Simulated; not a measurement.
# Sr3MgSb2O9, r2SCAN: a self-consistent calculation at fixed positions

Program: an electronic-structure code (development build), plane waves with its own PAW datasets. The cell is a known structure type with other elements put in, at an estimated volume. It was generated, and needn't be a real material.

## Input

Lengths are in Å, energies in eV and positions fractional. Keys for the starting density, mixing and convergence are left out.

```yaml
crystal:
  lattice:
    - [5.779089, 0.0, 0.0]
    - [-2.88954, 5.004837, 0.0]
    - [0.0, 0.0, 7.100197]
  atoms:
    - { symbol: Sr, position: [0.33333, 0.66667, 0.665] }
    - { symbol: Sr, position: [0.66667, 0.33333, 0.335] }
    - { symbol: Sr, position: [0.0, 0.0, 0.0] }
    - { symbol: Mg, position: [0.0, 0.0, 0.5] }
    - { symbol: Sb, position: [0.33333, 0.66667, 0.1776] }
    - { symbol: Sb, position: [0.66667, 0.33333, 0.8224] }
    - { symbol: O, position: [0.5, 0.0, 0.0] }
    - { symbol: O, position: [0.0, 0.5, 0.0] }
    - { symbol: O, position: [0.5, 0.5, 0.0] }
    - { symbol: O, position: [0.17082, 0.34164, 0.32515] }
    - { symbol: O, position: [0.65836, 0.82918, 0.32515] }
    - { symbol: O, position: [0.17082, 0.82918, 0.32515] }
    - { symbol: O, position: [0.34164, 0.17082, 0.67485] }
    - { symbol: O, position: [0.82918, 0.65836, 0.67485] }
    - { symbol: O, position: [0.82918, 0.17082, 0.67485] }
kpoints:
  mp_grid: { grid: [4, 4, 3], shift: [0.0, 0.0, 0.5] }
magnetization:
  spin_polarized: false
scf:
  occupations: { method: fermi_dirac }
  lower_state_search: "off"
hamiltonian:
  pseudopotentials: { kind: paw }
  xc: r2scan
basis:
  ecutwfc: 500
```

## Result

- Free energy: -30721.4565 eV per cell, -2048.0971 eV per atom (its zero depends on the PAW datasets)
- Energy extrapolated to zero smearing: -30721.4565 eV per cell
- Valence electrons: 124
- k-points at the start of the run: 9
- Spin: not polarised

Electrons near each atom are the smooth valence density's integral over a sphere (radii in Å: Sr 1.40, Mg 1.40, Sb 1.40, O 0.95). The spheres may overlap, only waves up to 11 Å⁻¹ are summed, and the values aren't ionic charges.

| Atom | Electrons |
|---|---|
| Sr 1 | 7.95 |
| Sr 2 | 7.95 |
| Sr 3 | 7.95 |
| Mg 4 | 9.42 |
| Sb 5 | 13.83 |
| Sb 6 | 13.83 |
| O 7 | 5.74 |
| O 8 | 5.74 |
| O 9 | 5.74 |
| O 10 | 5.76 |
| O 11 | 5.76 |
| O 12 | 5.76 |
| O 13 | 5.76 |
| O 14 | 5.76 |
| O 15 | 5.76 |

Long-wave Fourier components of the smooth valence density, as its integral over the cell times exp(-iG·r), in electrons:

| h k l | d, Å | Re | Im |
|---|---|---|---|
| 0 0 1 | 7.100 | 3.73 | 0.00 |
| 0 1 0 | 5.005 | -4.20 | 0.00 |
| 1 0 0 | 5.005 | -4.20 | 0.00 |
| 1 -1 0 | 5.005 | -4.20 | 0.00 |
| 0 1 1 | 4.091 | 5.50 | 0.00 |
| 0 1 -1 | 4.091 | -26.3 | 0.00 |
| 1 0 1 | 4.091 | -26.3 | 0.00 |
| 1 0 -1 | 4.091 | 5.50 | 0.00 |
| 1 -1 1 | 4.091 | 5.50 | 0.00 |
| 1 -1 -1 | 4.091 | -26.3 | 0.00 |
| 0 0 2 | 3.550 | -7.05 | 0.00 |
| 0 1 2 | 2.896 | 23.6 | 0.00 |
| 0 1 -2 | 2.896 | 0.55 | 0.00 |
| 1 0 2 | 2.896 | 0.55 | 0.00 |

This state isn't known to be the ground state.
